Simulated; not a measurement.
# Be2Au2Y2, a composed functional: a self-consistent calculation at fixed positions

Program: an electronic-structure code (development build), plane waves with its own PAW datasets. The cell is a known structure type with other elements put in, then strained and with its atoms displaced. It was generated, and needn't be a real material.

## Input

Lengths are in Å, energies in eV and positions fractional. Keys for the starting density, mixing and convergence are left out.

```yaml
crystal:
  lattice:
    - [2.130903, 3.692179, 0.008463]
    - [-2.129176, 3.691182, 0.001642]
    - [0.011304, 0.009669, 7.060426]
  atoms:
    - { symbol: Be, position: [0.348364, 0.335934, 0.82043] }
    - { symbol: Be, position: [0.734715, 0.623694, 0.36059] }
    - { symbol: Au, position: [0.29638, 0.320892, 0.245103] }
    - { symbol: Au, position: [0.618342, 0.733752, 0.754128] }
    - { symbol: "Y", position: [0.969552, 0.991065, 0.03708] }
    - { symbol: "Y", position: [0.980362, 0.993967, 0.535234] }
kpoints:
  mp_grid: { grid: [3, 3, 2], shift: [0, 0, 0] }
magnetization:
  spin_polarized: false
scf:
  occupations: { method: fermi_dirac }
hamiltonian:
  pseudopotentials: { kind: paw }
  xc: { preset: r2scan0, exx: 0.069 }
basis:
  ecutwfc: 500
```

## Result

The hybrid ran on the mesh above. Its free energy and density were then corrected to a 5×5×3 mesh, by adding the change that an r2SCAN run showed between the two meshes.

- Free energy: -34233.2192 eV per cell, -5705.5365 eV per atom (its zero depends on the PAW datasets)
- Valence electrons: 64
- k-points at the start of the run: 10
- Spin: not polarised

Electrons near each atom are the smooth valence density's integral over a sphere (radii in Å: Be 1.31, Au 1.40, Y 1.40). The spheres may overlap, only waves up to 11 Å⁻¹ are summed, and the values aren't ionic charges.

| Atom | Electrons |
|---|---|
| Be 1 | 1.90 |
| Be 2 | 1.95 |
| Au 3 | 18.08 |
| Au 4 | 18.11 |
| Y 5 | 8.89 |
| Y 6 | 8.94 |

Long-wave Fourier components of the smooth valence density, as its integral over the cell times exp(-iG·r), in electrons:

| h k l | d, Å | Re | Im |
|---|---|---|---|
| 0 0 1 | 7.060 | 0.61 | 0.13 |
| 1 1 0 | 3.692 | -6.69 | 1.01 |
| 1 0 0 | 3.691 | -1.89 | -1.63 |
| 0 1 0 | 3.689 | 4.50 | 1.74 |
| 0 0 2 | 3.530 | -16.1 | -4.13 |
| 1 0 1 | 3.276 | -20.0 | -6.59 |
| 1 1 1 | 3.275 | 17.2 | 2.99 |
| 0 1 -1 | 3.272 | 22.9 | -4.69 |
| 0 1 1 | 3.268 | -23.0 | 3.71 |
| 1 1 -1 | 3.268 | -18.1 | -0.76 |
| 1 0 -1 | 3.265 | 18.8 | 5.58 |
| 1 0 2 | 2.556 | 17.3 | 0.00 |
| 1 1 2 | 2.555 | 22.4 | -1.16 |
| 0 1 -2 | 2.552 | 13.8 | 3.41 |

This state isn't known to be the ground state.
